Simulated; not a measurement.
# Pt3Ce3Mg3, PBE: a self-consistent calculation at fixed positions

Program: an electronic-structure code (development build), plane waves with its own PAW datasets. The cell is strained, with displaced atoms. It was generated, and needn't be a real material.

## Input

Lengths are in Å, energies in eV and positions fractional. Keys for the starting density, mixing and convergence are left out.

```yaml
crystal:
  lattice:
    - [7.337335, -0.118846, 0.09715]
    - [-3.771592, 6.794946, -0.017341]
    - [0.053247, 0.019768, 4.21439]
  atoms:
    - { symbol: Pt, position: [0.038603, 0.995892, 0.980583] }
    - { symbol: Ce, position: [0.444052, 0.015256, 0.043007] }
    - { symbol: Ce, position: [0.564442, 0.586094, 0.939479] }
    - { symbol: Ce, position: [0.028676, 0.41602, 0.000843] }
    - { symbol: Mg, position: [0.770159, 0.981533, 0.48175] }
    - { symbol: Mg, position: [0.261273, 0.25046, 0.503063] }
    - { symbol: Mg, position: [0.010175, 0.729636, 0.512993] }
    - { symbol: Pt, position: [0.621251, 0.322067, 0.457461] }
    - { symbol: Pt, position: [0.316029, 0.616858, 0.524404] }
kpoints:
  mp_grid: { grid: [3, 3, 4], shift: [0.5, 0.5, 0.0] }
magnetization:
  spin_polarized: false
scf:
  occupations: { method: fermi_dirac }
  lower_state_search: "off"
hamiltonian:
  pseudopotentials: { kind: paw }
  xc: pbe
basis:
  ecutwfc: 420
```

## Result

- Free energy: -63073.4358 eV per cell, -7008.1595 eV per atom (its zero depends on the PAW datasets)
- Energy extrapolated to zero smearing: -63073.0912 eV per cell
- Valence electrons: 120
- k-points at the start of the run: 19
- Spin: not polarised

Electrons near each atom are the smooth valence density's integral over a sphere (radii in Å: Pt 1.40, Ce 1.40, Mg 1.40). The spheres may overlap, only waves up to 11 Å⁻¹ are summed, and the values aren't ionic charges.

| Atom | Electrons |
|---|---|
| Pt 1 | 16.93 |
| Ce 2 | 9.37 |
| Ce 3 | 9.43 |
| Ce 4 | 9.39 |
| Mg 5 | 8.98 |
| Mg 6 | 9.35 |
| Mg 7 | 9.00 |
| Pt 8 | 17.03 |
| Pt 9 | 17.15 |

Long-wave Fourier components of the smooth valence density, as its integral over the cell times exp(-iG·r), in electrons:

| h k l | d, Å | Re | Im |
|---|---|---|---|
| 0 1 0 | 6.733 | -2.06 | -3.18 |
| 1 -1 0 | 6.527 | 8.77 | -1.69 |
| 1 0 0 | 6.356 | -1.22 | -9.37 |
| 0 0 1 | 4.213 | -17.1 | 0.75 |
| 1 -2 0 | 3.883 | 24.6 | -4.36 |
| 1 1 0 | 3.775 | 20.2 | 14.5 |
| 2 -1 0 | 3.666 | 19.3 | -2.96 |
| 0 1 1 | 3.588 | 10.3 | -1.35 |
| 1 -1 1 | 3.570 | 3.32 | 4.50 |
| 1 0 1 | 3.557 | 17.4 | 2.77 |
| 0 1 -1 | 3.556 | 22.2 | 4.27 |
| 1 -1 -1 | 3.510 | 11.4 | -6.03 |
| 1 0 -1 | 3.468 | 8.97 | -3.27 |
| 0 2 0 | 3.366 | 8.99 | -3.11 |

This state isn't known to be the ground state.
